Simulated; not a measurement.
# KMoF6Cs2, PBE +U: a self-consistent calculation at fixed positions

Program: an electronic-structure code (development build), plane waves with its own PAW datasets. The cell is a known structure type with other elements put in, at an estimated volume. It was generated, and needn't be a real material.

## Input

Lengths are in Å, energies in eV and positions fractional. Keys for the starting density, mixing and convergence are left out.

```yaml
crystal:
  lattice:
    - [0.0, 4.472608, 4.472608]
    - [4.472608, 0.0, 4.472608]
    - [4.472608, 4.472608, 0.0]
  symmetry: { detect: false, time_reversal: true }
  atoms:
    - { symbol: K, position: [0.5, 0.5, 0.5] }
    - { symbol: Mo, position: [0.0, 0.0, 0.0], spin: 2.0 }
    - { symbol: F, position: [0.785, 0.215, 0.215] }
    - { symbol: F, position: [0.215, 0.785, 0.215] }
    - { symbol: F, position: [0.215, 0.785, 0.785] }
    - { symbol: F, position: [0.785, 0.215, 0.785] }
    - { symbol: F, position: [0.215, 0.215, 0.785] }
    - { symbol: F, position: [0.785, 0.785, 0.215] }
    - { symbol: Cs, position: [0.25, 0.25, 0.25] }
    - { symbol: Cs, position: [0.75, 0.75, 0.75] }
kpoints:
  mp_grid: { grid: [4, 4, 4], shift: [0.0, 0.0, 0.0] }
magnetization:
  spin_polarized: true
scf:
  occupations: { method: fermi_dirac }
  lower_state_search: "off"
hamiltonian:
  pseudopotentials: { kind: paw }
  xc: pbe
  hubbard:
    projectors: all-electron-ortho-atomic
    sites: [{ l: d, u_eff: 3.38, site: 1 }]
    double_counting: amf
basis:
  ecutwfc: 420
```

## Result

- Free energy: -22695.2600 eV per cell, -2269.5260 eV per atom (its zero depends on the PAW datasets)
- Energy extrapolated to zero smearing: -22695.2600 eV per cell
- Valence electrons: 83
- k-points at the start of the run: 36
- Spin: collinear
- Total spin moment of the cell: about 1.0 μB

Electrons near each atom are the smooth valence density's integral over a sphere (radii in Å: K 1.40, Mo 1.40, F 0.96, Cs 1.40). The spheres may overlap, only waves up to 11 Å⁻¹ are summed, and the values aren't ionic charges. The spin moments are the program's own, from other spheres that don't overlap.

| Atom | Electrons | Spin moment, μB |
|---|---|---|
| K 1 | 7.91 | 0.00 |
| Mo 2 | 13.78 | 0.47 |
| F 3 | 6.78 | 0.02 |
| F 4 | 6.78 | 0.02 |
| F 5 | 6.78 | 0.02 |
| F 6 | 6.78 | 0.02 |
| F 7 | 6.78 | 0.02 |
| F 8 | 6.78 | 0.02 |
| Cs 9 | 6.71 | 0.00 |
| Cs 10 | 6.71 | 0.00 |

Eigenvalues of the Hubbard occupation matrices (spin up; spin down):

- Mo 2 4d: 0.14 0.24 0.24 0.98 0.98; 0.15 0.15 0.25 0.25 0.98

Long-wave Fourier components of the smooth valence density, as its integral over the cell times exp(-iG·r), in electrons:

| h k l | d, Å | Re | Im |
|---|---|---|---|
| 0 0 1 | 5.165 | 12.5 | 0.00 |
| 0 1 0 | 5.165 | 12.5 | 0.00 |
| 1 0 0 | 5.165 | 12.5 | 0.00 |
| 1 1 1 | 5.165 | 12.5 | 0.00 |
| 0 1 1 | 4.473 | 20.4 | 0.00 |
| 1 0 1 | 4.473 | 20.4 | 0.00 |
| 1 1 0 | 4.473 | 20.4 | 0.00 |
| 0 1 -1 | 3.163 | 10.8 | 0.00 |
| 1 0 -1 | 3.163 | 10.8 | 0.00 |
| 1 1 2 | 3.163 | 10.8 | 0.00 |
| 1 2 1 | 3.163 | 10.8 | 0.00 |
| 1 -1 0 | 3.163 | 10.8 | 0.00 |
| 2 1 1 | 3.163 | 10.8 | 0.00 |
| 0 1 2 | 2.697 | 0.48 | 0.00 |

This state isn't known to be the ground state.
